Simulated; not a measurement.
# CsHgCl3, PBE: a self-consistent calculation at fixed positions

Program: an electronic-structure code (development build), plane waves with its own PAW datasets. The cell is strained, with displaced atoms. It was generated, and needn't be a real material.

## Input

Lengths are in Å, energies in eV and positions fractional. Keys for the starting density, mixing and convergence are left out.

```yaml
crystal:
  lattice:
    - [5.349088, 0.097151, -0.088777]
    - [0.097151, 5.484383, 0.165075]
    - [-0.088777, 0.165075, 5.551656]
  atoms:
    - { symbol: Cs, position: [0.958764, 0.987276, 0.016217], spin: 0.2 }
    - { symbol: Hg, position: [0.491299, 0.532669, 0.487583], spin: 0.2 }
    - { symbol: Cl, position: [0.993108, 0.541575, 0.535176], spin: 0.2 }
    - { symbol: Cl, position: [0.472982, 0.99353, 0.496482], spin: 0.2 }
    - { symbol: Cl, position: [0.504618, 0.484292, 0.954132], spin: 0.2 }
kpoints:
  mp_grid: { grid: [4, 4, 3], shift: [0.0, 0.0, 0.5] }
magnetization:
  spin_polarized: true
scf:
  occupations: { method: fermi_dirac, width: 0.0893 }
hamiltonian:
  pseudopotentials: { kind: paw }
  xc: pbe
basis:
  ecutwfc: 420
total_charge: -1.0
```

## Result

- Free energy: -22722.9134 eV per cell, -4544.5827 eV per atom (its zero depends on the PAW datasets)
- Energy extrapolated to zero smearing: -22722.8997 eV per cell
- Valence electrons: 51
- k-points at the start of the run: 26
- Spin: collinear, with every site's spin moment under 0.01 μB

Electrons near each atom are the smooth valence density's integral over a sphere (radii in Å: Cs 1.40, Hg 1.40, Cl 1.28). The spheres may overlap, only waves up to 11 Å⁻¹ are summed, and the values aren't ionic charges.

| Atom | Electrons |
|---|---|
| Cs 1 | 6.71 |
| Hg 2 | 18.66 |
| Cl 3 | 6.26 |
| Cl 4 | 6.26 |
| Cl 5 | 6.25 |

Long-wave Fourier components of the smooth valence density, as its integral over the cell times exp(-iG·r), in electrons:

| h k l | d, Å | Re | Im |
|---|---|---|---|
| 0 0 1 | 5.542 | -17.0 | 0.81 |
| 0 1 0 | 5.474 | -16.3 | 5.12 |
| 1 0 0 | 5.344 | -16.9 | 0.07 |
| 0 1 1 | 4.018 | 14.6 | -6.37 |
| 1 0 -1 | 3.914 | 14.8 | 2.15 |
| 1 1 0 | 3.897 | 14.5 | -0.33 |
| 1 0 1 | 3.783 | 14.3 | 3.20 |
| 0 1 -1 | 3.781 | 13.8 | -2.74 |
| 1 -1 0 | 3.755 | 14.0 | 1.91 |
| 1 1 1 | 3.216 | 1.11 | 2.31 |
| 1 -1 -1 | 3.208 | 1.06 | -0.60 |
| 1 1 -1 | 3.161 | 1.56 | 4.28 |
| 1 -1 1 | 3.018 | 1.76 | -2.55 |
| 0 0 2 | 2.771 | 22.5 | 1.90 |

This state isn't known to be the ground state.
